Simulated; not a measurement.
# F6KAgCs2, PBE: a self-consistent calculation at fixed positions

Program: an electronic-structure code (development build), plane waves with its own PAW datasets. The cell is strained, with displaced atoms. It was generated, and needn't be a real material.

## Input

Lengths are in Å, energies in eV and positions fractional. Keys for the starting density, mixing and convergence are left out.

```yaml
crystal:
  lattice:
    - [-0.010068, 4.477785, 4.534205]
    - [4.525574, 0.002003, 4.522134]
    - [4.568135, 4.508276, -0.040559]
  atoms:
    - { symbol: F, position: [0.765608, 0.22831, 0.233757] }
    - { symbol: F, position: [0.228273, 0.760484, 0.228976] }
    - { symbol: F, position: [0.220536, 0.771106, 0.766486] }
    - { symbol: F, position: [0.774584, 0.224319, 0.761836] }
    - { symbol: F, position: [0.240733, 0.233183, 0.752166] }
    - { symbol: F, position: [0.774817, 0.771806, 0.213301] }
    - { symbol: K, position: [0.510721, 0.499863, 0.491868] }
    - { symbol: Ag, position: [0.993628, 0.003644, 0.993154] }
    - { symbol: Cs, position: [0.258575, 0.236954, 0.240857] }
    - { symbol: Cs, position: [0.749672, 0.749216, 0.749007] }
kpoints:
  mp_grid: { grid: [4, 4, 4], shift: [0.0, 0.5, 0.5] }
magnetization:
  spin_polarized: false
scf:
  occupations: { method: gaussian, width: 0.0207 }
  lower_state_search: "off"
hamiltonian:
  pseudopotentials: { kind: paw }
  xc: pbe
basis:
  ecutwfc: 420
```

## Result

- Free energy: -25324.1578 eV per cell, -2532.4158 eV per atom (its zero depends on the PAW datasets)
- Energy extrapolated to zero smearing: -25324.1557 eV per cell
- Valence electrons: 88
- k-points at the start of the run: 32
- Spin: not polarised

Electrons near each atom are the smooth valence density's integral over a sphere (radii in Å: F 0.96, K 1.40, Ag 1.40, Cs 1.40). The spheres may overlap, only waves up to 11 Å⁻¹ are summed, and the values aren't ionic charges.

| Atom | Electrons |
|---|---|
| F 1 | 6.66 |
| F 2 | 6.65 |
| F 3 | 6.66 |
| F 4 | 6.67 |
| F 5 | 6.65 |
| F 6 | 6.67 |
| K 7 | 7.98 |
| Ag 8 | 18.15 |
| Cs 9 | 6.70 |
| Cs 10 | 6.70 |

Long-wave Fourier components of the smooth valence density, as the integral over the cell of the density times exp(-iG·r), in electrons:

| h k l | d, Å | Re | Im |
|---|---|---|---|
| 0 0 1 | 5.275 | 13.6 | 0.55 |
| 1 0 0 | 5.228 | 13.8 | 1.09 |
| 1 1 1 | 5.213 | 12.9 | 1.25 |
| 0 1 0 | 5.210 | 14.2 | -0.31 |
| 0 1 1 | 4.552 | 24.4 | 2.00 |
| 1 1 0 | 4.548 | 24.4 | 1.51 |
| 1 0 1 | 4.492 | 24.5 | 2.16 |
| 1 0 -1 | 3.236 | 14.6 | -0.26 |
| 1 1 2 | 3.209 | 14.2 | 2.25 |
| 0 1 -1 | 3.206 | 14.4 | 0.14 |
| 1 2 1 | 3.199 | 14.2 | 1.50 |
| 2 1 1 | 3.186 | 14.2 | 1.42 |
| 1 -1 0 | 3.186 | 14.4 | -0.23 |
| 0 1 2 | 2.757 | 5.28 | 0.57 |

This state isn't known to be the ground state.
